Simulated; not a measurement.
# Na3Br6Sc, PBE: a self-consistent calculation at fixed positions

Program: an electronic-structure code (development build), plane waves with its own PAW datasets. The cell is disordered. It was generated, and needn't be a real material.

## Input

Lengths are in Å, energies in eV and positions fractional. Keys for the starting density, mixing and convergence are left out.

```yaml
crystal:
  lattice:
    - [6.468052, 0.816375, 1.299925]
    - [-1.392835, 6.241856, -0.479963]
    - [-0.698317, -0.617258, 6.672881]
  atoms:
    - { symbol: Na, position: [0.409001, 0.98088, 0.621035] }
    - { symbol: Na, position: [0.154466, 0.851702, 0.202151] }
    - { symbol: Na, position: [0.7516, 0.632982, 0.454166] }
    - { symbol: Br, position: [0.577398, 0.814237, 0.9791] }
    - { symbol: Br, position: [0.314319, 0.321061, 0.331953] }
    - { symbol: Br, position: [0.151557, 0.220371, 0.959666] }
    - { symbol: Br, position: [0.816747, 0.154178, 0.41422] }
    - { symbol: Br, position: [0.404314, 0.467403, 0.725408] }
    - { symbol: Br, position: [0.053115, 0.661827, 0.77547] }
    - { symbol: Sc, position: [0.719363, 0.354027, 0.990625] }
kpoints:
  mp_grid: { grid: [3, 3, 3], shift: [0.0, 0.0, 0.0] }
magnetization:
  spin_polarized: false
scf:
  occupations: { method: fermi_dirac }
  lower_state_search: "off"
hamiltonian:
  pseudopotentials: { kind: paw }
  xc: pbe
basis:
  ecutwfc: 420
```

## Result

- Free energy: -23300.8570 eV per cell, -2330.0857 eV per atom (its zero depends on the PAW datasets)
- Energy extrapolated to zero smearing: -23300.7511 eV per cell
- Valence electrons: 80
- k-points at the start of the run: 14
- Spin: not polarised

Electrons near each atom are the smooth valence density's integral over a sphere (radii in Å: Na 1.40, Br 1.40, Sc 1.40). The spheres may overlap, only waves up to 11 Å⁻¹ are summed, and the values aren't ionic charges.

| Atom | Electrons |
|---|---|
| Na 1 | 8.17 |
| Na 2 | 8.16 |
| Na 3 | 8.18 |
| Br 4 | 6.05 |
| Br 5 | 6.04 |
| Br 6 | 6.10 |
| Br 7 | 6.03 |
| Br 8 | 6.14 |
| Br 9 | 6.09 |
| Sc 10 | 9.12 |

Long-wave Fourier components of the smooth valence density, as its integral over the cell times exp(-iG·r), in electrons:

| h k l | d, Å | Re | Im |
|---|---|---|---|
| 0 0 1 | 6.655 | 1.69 | 1.93 |
| 1 0 0 | 6.595 | -4.87 | -1.06 |
| 0 1 0 | 6.320 | -2.66 | -0.58 |
| 0 1 -1 | 4.922 | -0.71 | 0.46 |
| 1 0 1 | 4.851 | 5.38 | -8.49 |
| 1 -1 0 | 4.800 | -1.06 | -11.6 |
| 1 0 -1 | 4.534 | 1.49 | 5.73 |
| 1 1 0 | 4.358 | 0.13 | -7.58 |
| 0 1 1 | 4.305 | -3.27 | -8.36 |
| 1 -1 1 | 4.205 | -6.43 | -3.64 |
| 1 1 -1 | 3.728 | 10.3 | 4.95 |
| 1 -1 -1 | 3.642 | -0.01 | 6.18 |
| 1 1 1 | 3.570 | 8.68 | -9.97 |
| 0 0 2 | 3.328 | 6.74 | 2.15 |

This state isn't known to be the ground state.
